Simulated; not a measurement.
# P2B4Li4, revPBE: a self-consistent calculation at fixed positions

Program: an electronic-structure code (development build), plane waves with its own PAW datasets. The cell is a known structure type with other elements put in, at an estimated volume. It was generated, and needn't be a real material.

## Input

Lengths are in Å, energies in eV and positions fractional. Keys for the starting density, mixing and convergence are left out.

```yaml
crystal:
  lattice:
    - [4.430991, 0.0, 0.0]
    - [0.0, 4.430991, 0.0]
    - [0.0, 0.0, 7.606951]
  atoms:
    - { symbol: P, position: [0.0, 0.5, 0.2184] }
    - { symbol: P, position: [0.5, 0.0, 0.7816] }
    - { symbol: B, position: [0.2424, 0.5, 0.0501] }
    - { symbol: B, position: [0.5, 0.7576, 0.9499] }
    - { symbol: B, position: [0.7576, 0.5, 0.0501] }
    - { symbol: B, position: [0.5, 0.2424, 0.9499] }
    - { symbol: Li, position: [0.0, 0.0, 0.5] }
    - { symbol: Li, position: [0.5, 0.5, 0.5] }
    - { symbol: Li, position: [0.5, 0.0, 0.2113] }
    - { symbol: Li, position: [0.0, 0.5, 0.7887] }
kpoints:
  mp_grid: { grid: [4, 4, 3], shift: [0.0, 0.0, 0.0] }
magnetization:
  spin_polarized: false
scf:
  occupations: { method: fermi_dirac }
  lower_state_search: "off"
hamiltonian:
  pseudopotentials: { kind: paw }
  xc: revpbe
basis:
  ecutwfc: 420
```

## Result

- Free energy: -2960.4237 eV per cell, -296.0424 eV per atom (its zero depends on the PAW datasets)
- Energy extrapolated to zero smearing: -2960.3624 eV per cell
- Valence electrons: 34
- k-points at the start of the run: 12
- Spin: not polarised

Electrons near each atom are the smooth valence density's integral over a sphere (radii in Å: P 1.39, B 1.15, Li 1.40). The spheres may overlap, only waves up to 11 Å⁻¹ are summed, and the values aren't ionic charges.

| Atom | Electrons |
|---|---|
| P 1 | 5.33 |
| P 2 | 5.33 |
| B 3 | 3.36 |
| B 4 | 3.36 |
| B 5 | 3.36 |
| B 6 | 3.36 |
| Li 7 | 2.47 |
| Li 8 | 2.36 |
| Li 9 | 2.67 |
| Li 10 | 2.67 |

Long-wave Fourier components of the smooth valence density, as its integral over the cell times exp(-iG·r), in electrons:

| h k l | d, Å | Re | Im |
|---|---|---|---|
| 0 0 1 | 7.607 | 7.93 | 0.00 |
| 0 1 0 | 4.431 | -3.89 | 0.00 |
| 1 0 0 | 4.431 | -3.89 | 0.00 |
| 0 1 1 | 3.829 | -3.51 | 2.55 |
| 0 1 -1 | 3.829 | -3.51 | -2.55 |
| 1 0 1 | 3.829 | -3.51 | -2.55 |
| 1 0 -1 | 3.829 | -3.51 | 2.55 |
| 0 0 2 | 3.804 | 1.71 | 0.00 |
| 1 1 0 | 3.133 | -4.35 | 0.00 |
| 1 -1 0 | 3.133 | -4.35 | 0.00 |
| 1 1 1 | 2.897 | -5.31 | 0.00 |
| 1 1 -1 | 2.897 | -5.31 | 0.00 |
| 1 -1 1 | 2.897 | -5.31 | 0.00 |
| 1 -1 -1 | 2.897 | -5.31 | 0.00 |

This state isn't known to be the ground state.
